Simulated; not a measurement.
# Gd3Zn11, a composed functional: a self-consistent calculation at fixed positions

Program: an electronic-structure code (development build), plane waves with its own PAW datasets. The cell is strained, with displaced atoms. It was generated, and needn't be a real material.

## Input

Lengths are in Å, energies in eV and positions fractional. Keys for the starting density, mixing and convergence are left out.

```yaml
crystal:
  lattice:
    - [-2.176057, 6.879757, 4.596884]
    - [4.451635, 0.044441, -0.015874]
    - [2.307311, 6.849454, -4.486458]
  atoms:
    - { symbol: Gd, position: [0.994226, 0.993084, 0.004351], spin: 7.0 }
    - { symbol: Zn, position: [0.498262, 0.510092, 0.48997] }
    - { symbol: Gd, position: [0.297753, 0.99097, 0.292737], spin: 7.0 }
    - { symbol: Gd, position: [0.70605, 0.007026, 0.706408], spin: 7.0 }
    - { symbol: Zn, position: [0.414368, 0.293191, 0.843413] }
    - { symbol: Zn, position: [0.144692, 0.283521, 0.590347] }
    - { symbol: Zn, position: [0.575804, 0.706546, 0.1552] }
    - { symbol: Zn, position: [0.853465, 0.724368, 0.416899] }
    - { symbol: Zn, position: [0.693713, 0.353243, 0.9808] }
    - { symbol: Zn, position: [0.008656, 0.349523, 0.309549] }
    - { symbol: Zn, position: [0.304933, 0.647622, 0.013119] }
    - { symbol: Zn, position: [0.988969, 0.661821, 0.698501] }
    - { symbol: Zn, position: [0.693862, 0.186944, 0.320116] }
    - { symbol: Zn, position: [0.309208, 0.810068, 0.686243] }
kpoints:
  mp_grid: { grid: [3, 5, 3], shift: [0.5, 0.0, 0.5] }
magnetization:
  spin_polarized: true
scf:
  occupations: { method: fermi_dirac }
  lower_state_search: "off"
hamiltonian:
  pseudopotentials: { kind: paw }
  xc:
    exchange: { pbe: { weight: 1.0, kappa: 1.13, mu: 0.196 } }
    correlation: { pbe: 1.0 }
basis:
  ecutwfc: 420
```

## Result

- Free energy: -64356.2759 eV per cell, -4596.8768 eV per atom (its zero depends on the PAW datasets)
- Energy extrapolated to zero smearing: -64356.1214 eV per cell
- Valence electrons: 186
- k-points at the start of the run: 23
- Spin: collinear
- Total spin moment of the cell: about 21.8 μB

Electrons near each atom are the smooth valence density's integral over a sphere (radii in Å: Gd 1.40, Zn 1.40). The spheres may overlap, only waves up to 11 Å⁻¹ are summed, and the values aren't ionic charges. The spin moments are the program's own, from other spheres that don't overlap.

| Atom | Electrons | Spin moment, μB |
|---|---|---|
| Gd 1 | 15.61 | 7.03 |
| Zn 2 | 11.20 | -0.01 |
| Gd 3 | 15.67 | 6.98 |
| Gd 4 | 15.70 | 6.99 |
| Zn 5 | 11.22 | 0.01 |
| Zn 6 | 11.26 | 0.00 |
| Zn 7 | 11.26 | 0.00 |
| Zn 8 | 11.27 | 0.01 |
| Zn 9 | 11.25 | 0.01 |
| Zn 10 | 11.30 | 0.00 |
| Zn 11 | 11.25 | 0.00 |
| Zn 12 | 11.31 | 0.00 |
| Zn 13 | 11.13 | 0.00 |
| Zn 14 | 11.12 | 0.00 |

Long-wave Fourier components of the smooth valence density, as its integral over the cell times exp(-iG·r), in electrons:

| h k l | d, Å | Re | Im |
|---|---|---|---|
| 1 0 0 | 7.623 | -3.43 | 0.26 |
| 0 0 1 | 7.509 | -4.90 | 0.13 |
| 1 0 1 | 6.863 | -0.75 | 0.47 |
| 1 0 -1 | 4.533 | -10.7 | -1.34 |
| 0 1 1 | 4.258 | 1.69 | 0.36 |
| 1 -1 0 | 4.210 | 0.86 | 1.49 |
| 2 0 1 | 4.112 | 0.29 | -1.41 |
| 1 0 2 | 4.058 | -4.09 | -0.14 |
| 1 -1 -1 | 4.007 | 4.13 | -1.38 |
| 0 1 0 | 3.984 | 4.64 | 1.90 |
| 2 0 0 | 3.811 | -3.71 | 2.60 |
| 0 0 2 | 3.754 | -6.41 | 1.89 |
| 1 1 1 | 3.483 | -2.80 | -0.02 |
| 0 1 2 | 3.476 | 0.38 | -1.58 |

This state isn't known to be the ground state.
